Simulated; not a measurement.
# Zn2Ge2Li4, PBE: a self-consistent calculation at fixed positions

Program: an electronic-structure code (development build), plane waves with its own PAW datasets. The cell is strained, with displaced atoms. It was generated, and needn't be a real material.

## Input

Lengths are in Å, energies in eV and positions fractional. Keys for the starting density, mixing and convergence are left out.

```yaml
crystal:
  lattice:
    - [-2.972828, -0.042381, 3.082101]
    - [3.032159, 0.104837, 3.141432]
    - [0.147218, 6.08661, 0.062455]
  atoms:
    - { symbol: Zn, position: [0.996232, 0.497087, 0.738859] }
    - { symbol: Zn, position: [0.478259, 0.005251, 0.242242] }
    - { symbol: Ge, position: [0.987844, 0.999871, 0.509305] }
    - { symbol: Ge, position: [0.517094, 0.494199, 0.995388] }
    - { symbol: Li, position: [0.008043, 0.995276, 0.000405] }
    - { symbol: Li, position: [0.504052, 0.475808, 0.516407] }
    - { symbol: Li, position: [0.999827, 0.519219, 0.227224] }
    - { symbol: Li, position: [0.505401, 0.023396, 0.73011] }
kpoints:
  mp_grid: { grid: [4, 4, 3], shift: [0.0, 0.0, 0.0] }
magnetization:
  spin_polarized: false
scf:
  occupations: { method: fermi_dirac }
  lower_state_search: "off"
hamiltonian:
  pseudopotentials: { kind: paw }
  xc: pbe
basis:
  ecutwfc: 420
```

## Result

- Free energy: -16048.9549 eV per cell, -2006.1194 eV per atom (its zero depends on the PAW datasets)
- Energy extrapolated to zero smearing: -16048.9388 eV per cell
- Valence electrons: 64
- k-points at the start of the run: 26
- Spin: not polarised

Electrons near each atom are the smooth valence density's integral over a sphere (radii in Å: Zn 1.40, Ge 1.40, Li 1.40). The spheres may overlap, only waves up to 11 Å⁻¹ are summed, and the values aren't ionic charges.

| Atom | Electrons |
|---|---|
| Zn 1 | 11.41 |
| Zn 2 | 11.33 |
| Ge 3 | 13.06 |
| Ge 4 | 13.05 |
| Li 5 | 2.83 |
| Li 6 | 2.84 |
| Li 7 | 2.88 |
| Li 8 | 2.97 |

Long-wave Fourier components of the smooth valence density, as the integral over the cell of the density times exp(-iG·r), in electrons:

| h k l | d, Å | Re | Im |
|---|---|---|---|
| 0 0 1 | 6.080 | -0.15 | 1.36 |
| 0 1 0 | 4.359 | 0.03 | -1.27 |
| 1 0 0 | 4.279 | 0.11 | 1.02 |
| 0 1 1 | 3.628 | -16.4 | -14.3 |
| 1 0 -1 | 3.534 | -16.0 | -14.2 |
| 1 0 1 | 3.465 | -19.0 | 14.2 |
| 0 1 -1 | 3.464 | -16.9 | 14.1 |
| 1 1 0 | 3.111 | 2.65 | -0.43 |
| 0 0 2 | 3.040 | 2.68 | -4.03 |
| 1 -1 0 | 2.999 | 2.49 | -3.06 |
| 1 1 1 | 2.792 | -0.49 | -0.70 |
| 1 1 -1 | 2.748 | 0.83 | -2.63 |
| 1 -1 -1 | 2.743 | 1.42 | -2.78 |
| 1 -1 1 | 2.640 | -1.15 | -1.02 |

This state isn't known to be the ground state.
